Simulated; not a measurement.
# PbCsCl3, PBE: a self-consistent calculation at fixed positions

Program: an electronic-structure code (development build), plane waves with its own PAW datasets. The cell is a known structure type with other elements put in, then strained and with its atoms displaced. It was generated, and needn't be a real material.

## Input

Lengths are in Å, energies in eV and positions fractional. Keys for the starting density, mixing and convergence are left out.

```yaml
crystal:
  lattice:
    - [5.593891, 0.01358, 0.040151]
    - [0.01358, 5.598653, 0.008136]
    - [0.040151, 0.008136, 5.642762]
  atoms:
    - { symbol: Pb, position: [0.513482, 0.497668, 0.503302] }
    - { symbol: Cs, position: [0.001164, 0.000166, 0.997165] }
    - { symbol: Cl, position: [0.988657, 0.493141, 0.504712] }
    - { symbol: Cl, position: [0.506381, 0.996007, 0.496708] }
    - { symbol: Cl, position: [0.4905, 0.501523, 0.986352] }
kpoints:
  mp_grid: { grid: [3, 3, 3], shift: [0.5, 0.5, 0.0] }
magnetization:
  spin_polarized: false
scf:
  occupations: { method: fermi_dirac }
  lower_state_search: "off"
hamiltonian:
  pseudopotentials: { kind: paw }
  xc: pbe
basis:
  ecutwfc: 420
```

## Result

- Free energy: -20823.2059 eV per cell, -4164.6412 eV per atom (its zero depends on the PAW datasets)
- Energy extrapolated to zero smearing: -20823.2059 eV per cell
- Valence electrons: 44
- k-points at the start of the run: 14
- Spin: not polarised

Electrons near each atom are the smooth valence density's integral over a sphere (radii in Å: Pb 1.40, Cs 1.40, Cl 1.28). The spheres may overlap, only waves up to 11 Å⁻¹ are summed, and the values aren't ionic charges.

| Atom | Electrons |
|---|---|
| Pb 1 | 11.87 |
| Cs 2 | 6.67 |
| Cl 3 | 6.23 |
| Cl 4 | 6.22 |
| Cl 5 | 6.21 |

Long-wave Fourier components of the smooth valence density, as its integral over the cell times exp(-iG·r), in electrons:

| h k l | d, Å | Re | Im |
|---|---|---|---|
| 0 0 1 | 5.642 | -10.8 | 0.90 |
| 0 1 0 | 5.599 | -10.8 | -0.22 |
| 1 0 0 | 5.593 | -10.8 | 1.19 |
| 1 0 1 | 4.001 | 9.19 | -1.93 |
| 0 1 1 | 3.980 | 9.16 | -0.50 |
| 0 1 -1 | 3.969 | 9.13 | 1.03 |
| 1 1 0 | 3.966 | 9.12 | -0.92 |
| 1 -1 0 | 3.947 | 9.04 | -0.43 |
| 1 0 -1 | 3.944 | 9.08 | -1.36 |
| 1 1 1 | 3.264 | 7.29 | 1.65 |
| 1 -1 1 | 3.247 | 7.24 | 1.42 |
| 1 1 -1 | 3.227 | 7.11 | 0.59 |
| 1 -1 -1 | 3.222 | 7.13 | 0.37 |
| 0 0 2 | 2.821 | 19.2 | 0.34 |

This state isn't known to be the ground state.
